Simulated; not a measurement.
# SiAg, PBE: a self-consistent calculation at fixed positions

Program: an electronic-structure code (development build), plane waves with its own PAW datasets. The cell is a known structure type with other elements put in, then strained and with its atoms displaced. It was generated, and needn't be a real material.

## Input

Lengths are in Å, energies in eV and positions fractional. Keys for the starting density, mixing and convergence are left out.

```yaml
crystal:
  lattice:
    - [3.40142, -0.048652, -0.026917]
    - [-0.048652, 3.402931, 0.05899]
    - [-0.026917, 0.05899, 3.370426]
  atoms:
    - { symbol: Si, position: [0.541313, 0.435542, 0.529357] }
    - { symbol: Ag, position: [0.054763, 0.02367, 0.04707] }
kpoints:
  mp_grid: { grid: [5, 5, 5], shift: [0.5, 0.5, 0.5] }
magnetization:
  spin_polarized: false
scf:
  occupations: { method: fermi_dirac }
  lower_state_search: "off"
hamiltonian:
  pseudopotentials: { kind: paw }
  xc: pbe
basis:
  ecutwfc: 420
```

## Result

- Free energy: -8225.3478 eV per cell, -4112.6739 eV per atom (its zero depends on the PAW datasets)
- Energy extrapolated to zero smearing: -8225.3318 eV per cell
- Valence electrons: 23
- k-points at the start of the run: 63
- Spin: not polarised

Electrons near each atom are the smooth valence density's integral over a sphere (radii in Å: Si 1.40, Ag 1.40). The spheres may overlap, only waves up to 11 Å⁻¹ are summed, and the values aren't ionic charges.

| Atom | Electrons |
|---|---|
| Si 1 | 2.91 |
| Ag 2 | 17.99 |

Long-wave Fourier components of the smooth valence density, as its integral over the cell times exp(-iG·r), in electrons:

| h k l | d, Å | Re | Im |
|---|---|---|---|
| 0 1 0 | 3.400 | 12.2 | -2.60 |
| 1 0 0 | 3.400 | 11.5 | -4.26 |
| 0 0 1 | 3.369 | 11.7 | -3.72 |
| 1 -1 0 | 2.439 | 10.7 | -2.28 |
| 0 1 1 | 2.436 | 9.89 | -4.47 |
| 1 0 -1 | 2.411 | 10.8 | -0.54 |
| 1 0 1 | 2.375 | 8.52 | -6.27 |
| 1 1 0 | 2.371 | 9.33 | -4.83 |
| 0 1 -1 | 2.353 | 10.3 | 1.64 |
| 1 -1 -1 | 2.010 | 8.32 | 0.85 |
| 1 1 1 | 1.951 | 5.70 | -5.71 |
| 1 -1 1 | 1.943 | 7.07 | -3.80 |
| 1 1 -1 | 1.927 | 7.80 | -1.54 |
| 0 2 0 | 1.700 | 6.11 | -1.97 |

This state isn't known to be the ground state.
